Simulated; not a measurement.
# Sr2Br8La2, PBEsol: a self-consistent calculation at fixed positions

Program: an electronic-structure code (development build), plane waves with its own PAW datasets. The cell is a known structure type with other elements put in, then strained and with its atoms displaced. It was generated, and needn't be a real material.

## Input

Lengths are in Å, energies in eV and positions fractional. Keys for the starting density, mixing and convergence are left out.

```yaml
crystal:
  lattice:
    - [-1.668689, -0.043181, 7.741944]
    - [6.979822, 0.091587, -0.066983]
    - [2.74757, 6.86946, 3.817949]
  atoms:
    - { symbol: Sr, position: [0.864818, 0.627598, 0.229316] }
    - { symbol: Sr, position: [0.169248, 0.369936, 0.752856] }
    - { symbol: Br, position: [0.810561, 0.580465, 0.923601] }
    - { symbol: Br, position: [0.245095, 0.009567, 0.832221] }
    - { symbol: Br, position: [0.146679, 0.340762, 0.104976] }
    - { symbol: Br, position: [0.686923, 0.959793, 0.148305] }
    - { symbol: La, position: [0.508617, 0.72836, 0.035304] }
    - { symbol: La, position: [0.542638, 0.293789, 0.941205] }
    - { symbol: Br, position: [0.459485, 0.367033, 0.300183] }
    - { symbol: Br, position: [0.196309, 0.773433, 0.386055] }
    - { symbol: Br, position: [0.539838, 0.620489, 0.688755] }
    - { symbol: Br, position: [0.760934, 0.175478, 0.683441] }
kpoints:
  mp_grid: { grid: [3, 3, 3], shift: [0.0, 0.0, 0.0] }
magnetization:
  spin_polarized: false
scf:
  occupations: { method: cold, width: 0.0395 }
  lower_state_search: "off"
hamiltonian:
  pseudopotentials: { kind: paw }
  xc: pbesol
basis:
  ecutwfc: 420
```

## Result

- Free energy: -41216.9108 eV per cell, -3434.7426 eV per atom (its zero depends on the PAW datasets)
- Energy extrapolated to zero smearing: -41216.9108 eV per cell
- Valence electrons: 98
- k-points at the start of the run: 14
- Spin: not polarised

Electrons near each atom are the smooth valence density's integral over a sphere (radii in Å: Sr 1.40, Br 1.40, La 1.40). The spheres may overlap, only waves up to 11 Å⁻¹ are summed, and the values aren't ionic charges.

| Atom | Electrons |
|---|---|
| Sr 1 | 8.01 |
| Sr 2 | 8.12 |
| Br 3 | 6.41 |
| Br 4 | 6.15 |
| Br 5 | 6.15 |
| Br 6 | 6.27 |
| La 7 | 8.54 |
| La 8 | 8.60 |
| Br 9 | 6.29 |
| Br 10 | 6.06 |
| Br 11 | 6.29 |
| Br 12 | 6.18 |

Long-wave Fourier components of the smooth valence density, as its integral over the cell times exp(-iG·r), in electrons:

| h k l | d, Å | Re | Im |
|---|---|---|---|
| 0 0 1 | 6.843 | 23.4 | 2.19 |
| 1 0 0 | 6.743 | -13.2 | 2.29 |
| 1 0 1 | 6.712 | -5.15 | 4.07 |
| 0 1 1 | 6.156 | 10.2 | -0.69 |
| 0 1 0 | 6.036 | -15.4 | -0.56 |
| 1 -1 0 | 5.776 | 6.73 | -0.89 |
| 1 1 1 | 4.628 | -3.58 | 0.36 |
| 1 -1 -1 | 4.470 | 9.55 | -0.64 |
| 1 -1 1 | 4.361 | 0.85 | 0.38 |
| 1 0 -1 | 3.938 | -10.3 | 6.42 |
| 1 0 2 | 3.919 | 1.79 | 1.40 |
| 2 0 1 | 3.863 | 11.7 | -9.00 |
| 1 1 2 | 3.858 | 5.16 | 3.10 |
| 0 1 2 | 3.834 | 4.17 | 3.68 |

This state isn't known to be the ground state.
